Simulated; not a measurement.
# AgO2Al, r2SCANh: a self-consistent calculation at fixed positions

Program: an electronic-structure code (development build), plane waves with its own PAW datasets. The cell is a known structure type with other elements put in, at an estimated volume. It was generated, and needn't be a real material.

## Input

Lengths are in Å, energies in eV and positions fractional. Keys for the starting density, mixing and convergence are left out.

```yaml
crystal:
  lattice:
    - [1.524636, 2.640746, 0.0]
    - [-1.524636, 2.640746, 0.0]
    - [0.0, -1.760497, 5.855696]
  atoms:
    - { symbol: Ag, position: [0.0, 0.0, 0.0] }
    - { symbol: O, position: [0.11, 0.11, 0.33] }
    - { symbol: O, position: [0.89, 0.89, 0.67] }
    - { symbol: Al, position: [0.5, 0.5, 0.5] }
kpoints:
  mp_grid: { grid: [5, 5, 2], shift: [0, 0, 0] }
magnetization:
  spin_polarized: false
scf:
  occupations: { method: methfessel_paxton, width: 0.0111 }
hamiltonian:
  pseudopotentials: { kind: paw }
  xc: r2scanh
basis:
  ecutwfc: 500
```

## Result

The hybrid ran on the mesh above. Its free energy and density were then corrected to a 7×7×3 mesh, by adding the change that an r2SCAN run showed between the two meshes.

- Free energy: -9283.5909 eV per cell, -2320.8977 eV per atom (its zero depends on the PAW datasets)
- Valence electrons: 34
- k-points at the start of the run: 18
- Spin: not polarised

Electrons near each atom are the smooth valence density's integral over a sphere (radii in Å: Ag 1.40, O 0.95, Al 1.40). The spheres may overlap, only waves up to 11 Å⁻¹ are summed, and the values aren't ionic charges.

| Atom | Electrons |
|---|---|
| Ag 1 | 18.51 |
| O 2 | 5.84 |
| O 3 | 5.84 |
| Al 4 | 2.79 |

Long-wave Fourier components of the smooth valence density, as its integral over the cell times exp(-iG·r), in electrons:

| h k l | d, Å | Re | Im |
|---|---|---|---|
| 0 0 1 | 5.856 | 9.61 | 0.00 |
| 0 0 2 | 2.928 | 8.18 | 0.00 |
| 0 1 0 | 2.611 | 17.4 | 0.00 |
| 1 1 -1 | 2.611 | 17.4 | 0.00 |
| 1 0 0 | 2.611 | 17.4 | 0.00 |
| 0 1 -1 | 2.529 | 12.5 | 0.00 |
| 1 1 0 | 2.529 | 12.5 | 0.00 |
| 1 0 -1 | 2.529 | 12.5 | 0.00 |
| 0 1 1 | 2.263 | 3.14 | 0.00 |
| 1 1 -2 | 2.263 | 3.15 | 0.00 |
| 1 0 1 | 2.263 | 3.14 | 0.00 |
| 1 1 1 | 2.111 | 2.86 | 0.00 |
| 0 1 -2 | 2.111 | 2.86 | 0.00 |
| 1 0 -2 | 2.111 | 2.86 | 0.00 |

This state isn't known to be the ground state.
